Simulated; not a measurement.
# B2Rb6P3, r2SCAN: a self-consistent calculation at fixed positions

Program: an electronic-structure code (development build), plane waves with its own PAW datasets. The cell is a crystal's, with a point defect. It was generated, and needn't be a real material.

## Input

Lengths are in Å, energies in eV and positions fractional. Keys for the starting density, mixing and convergence are left out.

```yaml
crystal:
  lattice:
    - [4.974194, 4.84362, -0.152413]
    - [4.619897, -4.477652, 0.019096]
    - [3.44738, 0.2907, -9.079875]
  atoms:
    - { symbol: B, position: [0.211214, 0.79883, 0.76561] }
    - { symbol: B, position: [0.805134, 0.214077, 0.249375] }
    - { symbol: Rb, position: [0.162771, 0.805766, 0.257348] }
    - { symbol: Rb, position: [0.839835, 0.159347, 0.74407] }
    - { symbol: P, position: [0.087676, 0.663707, 0.639676] }
    - { symbol: P, position: [0.339856, 0.88065, 0.877027] }
    - { symbol: P, position: [0.906066, 0.322339, 0.343826] }
    - { symbol: Rb, position: [0.363955, 0.250922, 0.487658] }
    - { symbol: Rb, position: [0.754121, 0.650703, 0.02414] }
    - { symbol: Rb, position: [0.652256, 0.745142, 0.506694] }
    - { symbol: Rb, position: [0.231884, 0.345292, 0.969806] }
kpoints:
  mp_grid: { grid: [3, 3, 2], shift: [0.0, 0.5, 0.0] }
magnetization:
  spin_polarized: false
scf:
  occupations: { method: fermi_dirac }
  lower_state_search: "off"
hamiltonian:
  pseudopotentials: { kind: paw }
  xc: r2scan
total_charge: 1
basis:
  ecutwfc: 500
```

## Result

- Free energy: -22265.3536 eV per cell, -2024.1231 eV per atom (its zero depends on the PAW datasets)
- Energy extrapolated to zero smearing: -22265.3536 eV per cell
- Valence electrons: 74
- k-points at the start of the run: 10
- Spin: not polarised

Electrons near each atom are the smooth valence density's integral over a sphere (radii in Å: B 1.15, Rb 1.40, P 1.39). The spheres may overlap, only waves up to 11 Å⁻¹ are summed, and the values aren't ionic charges.

| Atom | Electrons |
|---|---|
| B 1 | 2.77 |
| B 2 | 2.91 |
| Rb 3 | 7.45 |
| Rb 4 | 7.44 |
| P 5 | 4.35 |
| P 6 | 4.66 |
| P 7 | 4.89 |
| Rb 8 | 7.45 |
| Rb 9 | 7.44 |
| Rb 10 | 7.45 |
| Rb 11 | 7.46 |

Long-wave Fourier components of the smooth valence density, as its integral over the cell times exp(-iG·r), in electrons:

| h k l | d, Å | Re | Im |
|---|---|---|---|
| 0 0 1 | 9.027 | -2.82 | 2.98 |
| 1 0 0 | 6.628 | 6.31 | -3.04 |
| 1 0 1 | 6.311 | 4.51 | -4.46 |
| 0 1 0 | 6.254 | -1.61 | 3.16 |
| 0 1 1 | 5.814 | -2.41 | 4.93 |
| 1 1 1 | 4.742 | -3.56 | -4.07 |
| 1 0 -1 | 4.716 | 2.99 | -1.16 |
| 0 1 -1 | 4.657 | -4.17 | -1.29 |
| 1 -1 0 | 4.648 | -0.27 | -0.12 |
| 0 0 2 | 4.513 | 5.32 | 4.39 |
| 1 1 0 | 4.455 | -2.42 | -2.47 |
| 1 0 2 | 4.386 | -9.70 | -2.13 |
| 1 -1 1 | 4.193 | -5.57 | -0.35 |
| 0 1 2 | 4.147 | -5.41 | 2.86 |

This state isn't known to be the ground state.
